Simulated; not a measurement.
# Co6Sb6, a composed functional: a self-consistent calculation at fixed positions

Program: an electronic-structure code (development build), plane waves with its own PAW datasets. The cell is a slab in vacuum. It was generated, and needn't be a real material.

## Input

Lengths are in Å, energies in eV and positions fractional. Keys for the starting density, mixing and convergence are left out.

```yaml
crystal:
  lattice:
    - [5.336383, 0.0, 0.0]
    - [0.116475, 6.642566, 0.0]
    - [0.0, 0.0, 17.431277]
  atoms:
    - { symbol: Co, position: [0.953184, 0.264369, 0.054519], spin: 3.0 }
    - { symbol: Co, position: [0.021532, 0.777446, 0.16624], spin: -3.0 }
    - { symbol: Co, position: [0.040432, 0.246194, 0.267825], spin: 3.0 }
    - { symbol: Co, position: [0.532077, 0.248169, 0.052193], spin: -3.0 }
    - { symbol: Co, position: [0.500861, 0.735573, 0.16328], spin: 3.0 }
    - { symbol: Co, position: [0.512334, 0.241593, 0.277725], spin: -3.0 }
    - { symbol: Sb, position: [0.256667, 0.57355, 0.060391] }
    - { symbol: Sb, position: [0.265814, 0.075622, 0.166381] }
    - { symbol: Sb, position: [0.270032, 0.579605, 0.273865] }
    - { symbol: Sb, position: [0.788599, 0.904527, 0.055622] }
    - { symbol: Sb, position: [0.750906, 0.433102, 0.157527] }
    - { symbol: Sb, position: [0.742359, 0.875109, 0.278191] }
kpoints:
  mp_grid: { grid: [4, 3, 1], shift: [0.0, 0.5, 0.0] }
magnetization:
  spin_polarized: true
scf:
  occupations: { method: fermi_dirac, width: 0.0179 }
hamiltonian:
  pseudopotentials: { kind: paw }
  xc:
    exchange: { pbe: { weight: 1.0, kappa: 0.478, mu: 0.2153 } }
    correlation: { pbe: 1.0 }
basis:
  ecutwfc: 420
```

## Result

- Free energy: -69529.4221 eV per cell, -5794.1185 eV per atom (its zero depends on the PAW datasets)
- Energy extrapolated to zero smearing: -69529.4162 eV per cell
- Valence electrons: 192
- k-points at the start of the run: 7
- Spin: collinear
- Total spin moment of the cell: about -3.9 μB

Electrons near each atom are the smooth valence density's integral over a sphere (radii in Å: Co 1.39, Sb 1.40). The spheres may overlap, only waves up to 11 Å⁻¹ are summed, and the values aren't ionic charges. The spin moments are the program's own, from other spheres that don't overlap.

| Atom | Electrons | Spin moment, μB |
|---|---|---|
| Co 1 | 16.75 | -0.95 |
| Co 2 | 17.10 | 0.17 |
| Co 3 | 16.54 | -1.05 |
| Co 4 | 16.65 | -1.07 |
| Co 5 | 17.16 | 0.16 |
| Co 6 | 16.46 | -1.24 |
| Sb 7 | 13.20 | 0.00 |
| Sb 8 | 13.31 | 0.01 |
| Sb 9 | 13.17 | 0.01 |
| Sb 10 | 13.17 | 0.01 |
| Sb 11 | 13.32 | 0.01 |
| Sb 12 | 13.10 | 0.01 |

Long-wave Fourier components of the smooth valence density, as its integral over the cell times exp(-iG·r), in electrons:

| h k l | d, Å | Re | Im |
|---|---|---|---|
| 0 0 1 | 17.431 | 82.3 | -138 |
| 0 0 2 | 8.716 | -39.3 | -74.1 |
| 0 1 0 | 6.643 | -2.21 | -14.3 |
| 0 1 1 | 6.207 | -6.42 | -4.56 |
| 0 1 -1 | 6.207 | 2.25 | -6.28 |
| 0 0 3 | 5.810 | -3.37 | -1.63 |
| 1 0 0 | 5.336 | -1.77 | 2.69 |
| 0 1 2 | 5.283 | 8.41 | -7.11 |
| 0 1 -2 | 5.283 | -11.9 | -10.6 |
| 1 0 1 | 5.102 | -0.30 | 8.81 |
| 1 0 -1 | 5.102 | 4.92 | 3.93 |
| 1 0 2 | 4.551 | 5.77 | 7.94 |
| 1 0 -2 | 4.551 | 0.61 | 13.4 |
| 0 1 3 | 4.373 | -0.69 | -32.2 |

This state isn't known to be the ground state.
